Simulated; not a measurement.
# Mg2Fe4N8, PBE: a self-consistent calculation at fixed positions

Program: an electronic-structure code (development build), plane waves with its own PAW datasets. The cell is a known structure type with other elements put in, at an estimated volume. It was generated, and needn't be a real material.

## Input

Lengths are in Å, energies in eV and positions fractional. Keys for the starting density, mixing and convergence are left out.

```yaml
crystal:
  lattice:
    - [0.0, 4.245311, 4.245311]
    - [4.245311, 0.0, 4.245311]
    - [4.245311, 4.245311, 0.0]
  atoms:
    - { symbol: Mg, position: [0.0, 0.0, 0.0] }
    - { symbol: Mg, position: [0.25, 0.25, 0.25] }
    - { symbol: Fe, position: [0.625, 0.625, 0.625] }
    - { symbol: Fe, position: [0.125, 0.625, 0.625] }
    - { symbol: Fe, position: [0.625, 0.625, 0.125] }
    - { symbol: Fe, position: [0.625, 0.125, 0.625] }
    - { symbol: "N", position: [0.375, 0.375, 0.375] }
    - { symbol: "N", position: [0.375, 0.875, 0.875] }
    - { symbol: "N", position: [0.375, 0.375, 0.875] }
    - { symbol: "N", position: [0.875, 0.375, 0.875] }
    - { symbol: "N", position: [0.875, 0.375, 0.375] }
    - { symbol: "N", position: [0.875, 0.875, 0.875] }
    - { symbol: "N", position: [0.375, 0.875, 0.375] }
    - { symbol: "N", position: [0.875, 0.875, 0.375] }
kpoints:
  mp_grid: { grid: [4, 4, 4], shift: [0.0, 0.0, 0.0] }
magnetization:
  spin_polarized: false
scf:
  occupations: { method: fermi_dirac }
  lower_state_search: "off"
hamiltonian:
  pseudopotentials: { kind: paw }
  xc: pbe
basis:
  ecutwfc: 420
```

## Result

- Free energy: -24830.0212 eV per cell, -1773.5729 eV per atom (its zero depends on the PAW datasets)
- Energy extrapolated to zero smearing: -24829.6557 eV per cell
- Valence electrons: 124
- k-points at the start of the run: 8
- Spin: not polarised

Electrons near each atom are the smooth valence density's integral over a sphere (radii in Å: Mg 1.40, Fe 1.40, N 1.02). The spheres may overlap, only waves up to 11 Å⁻¹ are summed, and the values aren't ionic charges.

| Atom | Electrons |
|---|---|
| Mg 1 | 10.86 |
| Mg 2 | 10.86 |
| Fe 3 | 15.77 |
| Fe 4 | 15.77 |
| Fe 5 | 15.77 |
| Fe 6 | 15.77 |
| N 7 | 4.67 |
| N 8 | 4.67 |
| N 9 | 4.67 |
| N 10 | 4.67 |
| N 11 | 4.67 |
| N 12 | 4.67 |
| N 13 | 4.67 |
| N 14 | 4.67 |

Long-wave Fourier components of the smooth valence density, as its integral over the cell times exp(-iG·r), in electrons:

| h k l | d, Å | Re | Im |
|---|---|---|---|
| 0 0 1 | 4.902 | -10.9 | 10.9 |
| 0 1 0 | 4.902 | -10.9 | 10.9 |
| 1 0 0 | 4.902 | -10.9 | 10.9 |
| 1 1 1 | 4.902 | -10.9 | -10.9 |
| 0 1 -1 | 3.002 | 14.3 | 0.00 |
| 1 0 -1 | 3.002 | 14.3 | 0.00 |
| 1 1 2 | 3.002 | 14.3 | 0.00 |
| 1 2 1 | 3.002 | 14.3 | 0.00 |
| 1 -1 0 | 3.002 | 14.3 | 0.00 |
| 2 1 1 | 3.002 | 14.3 | 0.00 |
| 0 1 2 | 2.560 | 21.2 | 21.2 |
| 0 2 1 | 2.560 | 21.2 | 21.2 |
| 1 0 2 | 2.560 | 21.2 | 21.2 |
| 1 1 -1 | 2.560 | 21.2 | -21.2 |

This state isn't known to be the ground state.
